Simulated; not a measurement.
# Hg2Pr2Cs2Se6, r2SCAN: a self-consistent calculation at fixed positions

Program: an electronic-structure code (development build), plane waves with its own PAW datasets. The cell is strained, with displaced atoms. It was generated, and needn't be a real material.

## Input

Lengths are in Å, energies in eV and positions fractional. Keys for the starting density, mixing and convergence are left out.

```yaml
crystal:
  lattice:
    - [4.212398, 0.101885, 0.10117]
    - [1.92138, -8.039488, 0.058398]
    - [-0.262196, 0.011163, -12.236939]
  atoms:
    - { symbol: Hg, position: [0.452693, 0.090212, 0.750621] }
    - { symbol: Hg, position: [0.527978, 0.928163, 0.236156] }
    - { symbol: Pr, position: [0.018832, 0.991122, 0.006203] }
    - { symbol: Pr, position: [0.993128, 0.00062, 0.502513] }
    - { symbol: Cs, position: [0.737466, 0.519667, 0.748669] }
    - { symbol: Cs, position: [0.272426, 0.474473, 0.253147] }
    - { symbol: Se, position: [0.392987, 0.263278, 0.947422] }
    - { symbol: Se, position: [0.62219, 0.742275, 0.4406] }
    - { symbol: Se, position: [0.630009, 0.762069, 0.0508] }
    - { symbol: Se, position: [0.380732, 0.254756, 0.549235] }
    - { symbol: Se, position: [0.051074, 0.86754, 0.746805] }
    - { symbol: Se, position: [0.934417, 0.135665, 0.254062] }
kpoints:
  mp_grid: { grid: [5, 3, 2], shift: [0.5, 0.0, 0.0] }
magnetization:
  spin_polarized: false
scf:
  occupations: { method: fermi_dirac }
  lower_state_search: standard
hamiltonian:
  pseudopotentials: { kind: paw }
  xc: r2scan
basis:
  ecutwfc: 500
```

## Result

- Free energy: -85807.1984 eV per cell, -7150.5999 eV per atom (its zero depends on the PAW datasets)
- Energy extrapolated to zero smearing: -85806.8556 eV per cell
- Valence electrons: 180
- k-points at the start of the run: 16
- Spin: not polarised

Electrons near each atom are the smooth valence density's integral over a sphere (radii in Å: Hg 1.40, Pr 1.40, Cs 1.40, Se 1.40). The spheres may overlap, only waves up to 11 Å⁻¹ are summed, and the values aren't ionic charges.

| Atom | Electrons |
|---|---|
| Hg 1 | 18.51 |
| Hg 2 | 18.57 |
| Pr 3 | 10.31 |
| Pr 4 | 10.28 |
| Cs 5 | 6.69 |
| Cs 6 | 6.67 |
| Se 7 | 14.97 |
| Se 8 | 14.98 |
| Se 9 | 15.11 |
| Se 10 | 15.01 |
| Se 11 | 15.01 |
| Se 12 | 15.05 |

Long-wave Fourier components of the smooth valence density, as the integral over the cell of the density times exp(-iG·r), in electrons:

| h k l | d, Å | Re | Im |
|---|---|---|---|
| 0 0 1 | 12.227 | 0.96 | -0.96 |
| 0 1 0 | 8.084 | 58.7 | -1.78 |
| 0 1 -1 | 6.754 | -10.7 | 3.29 |
| 0 1 1 | 6.732 | 15.0 | 0.03 |
| 0 0 2 | 6.114 | -11.1 | -1.97 |
| 0 1 -2 | 4.884 | -20.1 | 6.69 |
| 0 1 2 | 4.868 | -17.0 | -3.36 |
| 1 0 0 | 4.118 | -28.8 | 0.28 |
| 0 0 3 | 4.076 | -0.86 | -2.16 |
| 0 2 0 | 4.042 | -13.6 | 2.98 |
| 1 1 0 | 4.024 | -25.3 | 3.15 |
| 1 0 -1 | 3.955 | -20.4 | -0.58 |
| 1 1 -1 | 3.874 | 20.7 | 0.54 |
| 1 0 1 | 3.852 | 16.0 | 1.20 |

This state isn't known to be the ground state. Spin polarisation was switched off, and a magnetic state may lie much lower.
